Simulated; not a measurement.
# C2SeNOH3, PBE: a self-consistent calculation at fixed positions

Program: an electronic-structure code (development build), plane waves with its own PAW datasets. The system is an isolated atom, molecule or cluster in a periodic box.

## Input

Lengths are in Å, energies in eV and positions fractional. Keys for the starting density, mixing and convergence are left out.

```yaml
crystal:
  lattice:
    - [16.283906, 0.0, 0.0]
    - [0.0, 14.398529, 0.0]
    - [0.0, 0.0, 14.201929]
  atoms:
    - { symbol: C, position: [0.578945029, 0.501134584, 0.518975533] }
    - { symbol: Se, position: [0.525782276, 0.415085687, 0.420831823] }
    - { symbol: "N", position: [0.408011075, 0.439064819, 0.471836612] }
    - { symbol: C, position: [0.390754312, 0.517590378, 0.502297792] }
    - { symbol: O, position: [0.367026408, 0.584914313, 0.548687375] }
    - { symbol: H, position: [0.583556632, 0.561317629, 0.498266474] }
    - { symbol: H, position: [0.533948089, 0.493430288, 0.579168177] }
    - { symbol: H, position: [0.632973592, 0.45970443, 0.538428518] }
kpoints:
  mp_grid: { grid: [1, 1, 1], shift: [0.0, 0.0, 0.0] }
magnetization:
  spin_polarized: false
scf:
  occupations: { method: fermi_dirac }
  lower_state_search: "off"
hamiltonian:
  pseudopotentials: { kind: paw }
  xc: pbe
basis:
  ecutwfc: 420
```

## Result

- Free energy: -6967.1499 eV per cell, -870.8937 eV per atom (its zero depends on the PAW datasets)
- Energy extrapolated to zero smearing: -6967.1497 eV per cell
- Valence electrons: 38
- k-points at the start of the run: 1
- Spin: not polarised

Electrons near each atom are the smooth valence density's integral over a sphere (radii in Å: C 1.06, Se 1.40, N 1.02, O 0.95, H 0.66). The spheres may overlap, only waves up to 11 Å⁻¹ are summed, and the values aren't ionic charges.

| Atom | Electrons |
|---|---|
| C 1 | 4.50 |
| Se 2 | 14.90 |
| N 3 | 5.18 |
| C 4 | 5.22 |
| O 5 | 5.85 |
| H 6 | 1.12 |
| H 7 | 0.82 |
| H 8 | 0.86 |

Long-wave Fourier components of the smooth valence density, as its integral over the cell times exp(-iG·r), in electrons:

| h k l | d, Å | Re | Im |
|---|---|---|---|
| 1 0 0 | 16.284 | -32.6 | -3.94 |
| 0 1 0 | 14.399 | -33.7 | -6.23 |
| 0 0 1 | 14.202 | -34.8 | -5.32 |
| 1 1 0 | 10.787 | 31.6 | 10.2 |
| 1 -1 0 | 10.787 | 26.1 | -3.39 |
| 1 0 1 | 10.703 | 31.2 | 9.71 |
| 1 0 -1 | 10.703 | 28.0 | -1.78 |
| 0 1 1 | 10.111 | 26.0 | 9.67 |
| 0 1 -1 | 10.111 | 35.8 | 0.86 |
| 1 1 1 | 8.590 | -25.6 | -13.7 |
| 1 1 -1 | 8.590 | -31.9 | -4.80 |
| 1 -1 1 | 8.590 | -29.5 | -2.72 |
| 1 -1 -1 | 8.590 | -18.1 | 7.49 |
| 2 0 0 | 8.142 | 19.5 | 3.81 |

This state isn't known to be the ground state.
